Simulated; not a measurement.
# Se8In2P2, PBE: a self-consistent calculation at fixed positions

Program: an electronic-structure code (development build), plane waves with its own PAW datasets. The cell is disordered. It was generated, and needn't be a real material.

## Input

Lengths are in Å, energies in eV and positions fractional. Keys for the starting density, mixing and convergence are left out.

```yaml
crystal:
  lattice:
    - [7.094324, -0.247448, 1.25321]
    - [1.156782, 6.954295, -0.197365]
    - [1.826001, 0.027264, 7.867986]
  atoms:
    - { symbol: Se, position: [0.427682, 0.62232, 0.846176] }
    - { symbol: Se, position: [0.648353, 0.496467, 0.440771] }
    - { symbol: Se, position: [0.730826, 0.92846, 0.790986] }
    - { symbol: Se, position: [0.203326, 0.735004, 0.585461] }
    - { symbol: Se, position: [0.25739, 0.097592, 0.786341] }
    - { symbol: Se, position: [0.831901, 0.736425, 0.099949] }
    - { symbol: Se, position: [0.368756, 0.871041, 0.184873] }
    - { symbol: Se, position: [0.14458, 0.492343, 0.224903] }
    - { symbol: In, position: [0.885235, 0.055191, 0.370063] }
    - { symbol: In, position: [0.763068, 0.288737, 0.037018] }
    - { symbol: P, position: [0.373808, 0.221548, 0.397886] }
    - { symbol: P, position: [0.954179, 0.402081, 0.622069] }
kpoints:
  mp_grid: { grid: [3, 3, 3], shift: [0.0, 0.5, 0.5] }
magnetization:
  spin_polarized: false
scf:
  occupations: { method: fermi_dirac }
  lower_state_search: "off"
hamiltonian:
  pseudopotentials: { kind: paw }
  xc: pbe
basis:
  ecutwfc: 420
```

## Result

- Free energy: -56451.5651 eV per cell, -4704.2971 eV per atom (its zero depends on the PAW datasets)
- Energy extrapolated to zero smearing: -56451.3756 eV per cell
- Valence electrons: 164
- k-points at the start of the run: 14
- Spin: not polarised

Electrons near each atom are the smooth valence density's integral over a sphere (radii in Å: Se 1.40, In 1.40, P 1.39). The spheres may overlap, only waves up to 11 Å⁻¹ are summed, and the values aren't ionic charges.

| Atom | Electrons |
|---|---|
| Se 1 | 14.54 |
| Se 2 | 14.59 |
| Se 3 | 14.58 |
| Se 4 | 14.48 |
| Se 5 | 14.55 |
| Se 6 | 14.58 |
| Se 7 | 14.57 |
| Se 8 | 14.58 |
| In 9 | 11.18 |
| In 10 | 11.17 |
| P 11 | 3.77 |
| P 12 | 3.78 |

Long-wave Fourier components of the smooth valence density, as its integral over the cell times exp(-iG·r), in electrons:

| h k l | d, Å | Re | Im |
|---|---|---|---|
| 0 0 1 | 7.426 | 6.30 | -4.43 |
| 0 1 0 | 6.994 | -1.77 | 25.7 |
| 1 0 0 | 6.578 | -3.33 | -1.30 |
| 1 0 1 | 6.306 | 2.99 | -4.60 |
| 0 1 -1 | 5.192 | 9.10 | -10.5 |
| 1 1 0 | 5.130 | 12.3 | -7.03 |
| 0 1 1 | 4.997 | 5.08 | 21.1 |
| 1 1 1 | 4.908 | -17.2 | 4.23 |
| 1 -1 0 | 4.513 | -5.37 | 8.99 |
| 1 -1 1 | 4.487 | -4.49 | 23.7 |
| 1 0 -1 | 4.176 | -12.4 | 20.3 |
| 1 0 2 | 3.970 | -9.29 | 10.8 |
| 1 1 -1 | 3.760 | -19.7 | -5.44 |
| 0 0 2 | 3.713 | -19.3 | 0.82 |

This state isn't known to be the ground state.
